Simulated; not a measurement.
# CuO, r2SCAN: a self-consistent calculation at fixed positions

Program: an electronic-structure code (development build), plane waves with its own PAW datasets. The cell is a known structure type with other elements put in, at an estimated volume. It was generated, and needn't be a real material.

## Input

Lengths are in Å, energies in eV and positions fractional. Keys for the starting density, mixing and convergence are left out.

```yaml
crystal:
  lattice:
    - [0.0, 2.26327134, 2.26327134]
    - [2.26327134, 0.0, 2.26327134]
    - [2.26327134, 2.26327134, 0.0]
  atoms:
    - { symbol: Cu, position: [0.0, 0.0, 0.0], spin: 1.0 }
    - { symbol: O, position: [0.25, 0.25, 0.25] }
kpoints:
  mp_grid: { grid: [7, 7, 7], shift: [0.0, 0.0, 0.0] }
magnetization:
  spin_polarized: true
scf:
  occupations: { method: gaussian, width: 0.0228 }
hamiltonian:
  pseudopotentials: { kind: paw }
  xc: r2scan
basis:
  ecutwfc: 500
```

## Result

- Free energy: -7198.2841 eV per cell, -3599.1421 eV per atom (its zero depends on the PAW datasets)
- Energy extrapolated to zero smearing: -7198.2836 eV per cell
- Valence electrons: 25
- k-points at the start of the run: 20
- Spin: collinear
- Total spin moment of the cell: about 0.8 μB

Electrons near each atom are the smooth valence density's integral over a sphere (radii in Å: Cu 1.40, O 0.95). The spheres may overlap, only waves up to 11 Å⁻¹ are summed, and the values aren't ionic charges. The spin moments are the program's own, from other spheres that don't overlap.

| Atom | Electrons | Spin moment, μB |
|---|---|---|
| Cu 1 | 19.00 | 0.53 |
| O 2 | 5.68 | 0.30 |

Long-wave Fourier components of the smooth valence density, as its integral over the cell times exp(-iG·r), in electrons:

| h k l | d, Å | Re | Im |
|---|---|---|---|
| 0 0 1 | 2.613 | 13.5 | -4.04 |
| 0 1 0 | 2.613 | 13.5 | -4.04 |
| 1 0 0 | 2.613 | 13.5 | -4.04 |
| 1 1 1 | 2.613 | 13.5 | 4.04 |
| 0 1 1 | 2.263 | 8.97 | 0.00 |
| 1 0 1 | 2.263 | 8.97 | 0.00 |
| 1 1 0 | 2.263 | 8.97 | 0.00 |
| 0 1 -1 | 1.600 | 11.3 | 0.00 |
| 1 0 -1 | 1.600 | 11.3 | 0.00 |
| 1 1 2 | 1.600 | 11.3 | 0.00 |
| 1 2 1 | 1.600 | 11.3 | 0.00 |
| 1 -1 0 | 1.600 | 11.3 | 0.00 |
| 2 1 1 | 1.600 | 11.3 | 0.00 |
| 0 1 2 | 1.365 | 7.65 | 1.40 |

This state isn't known to be the ground state.
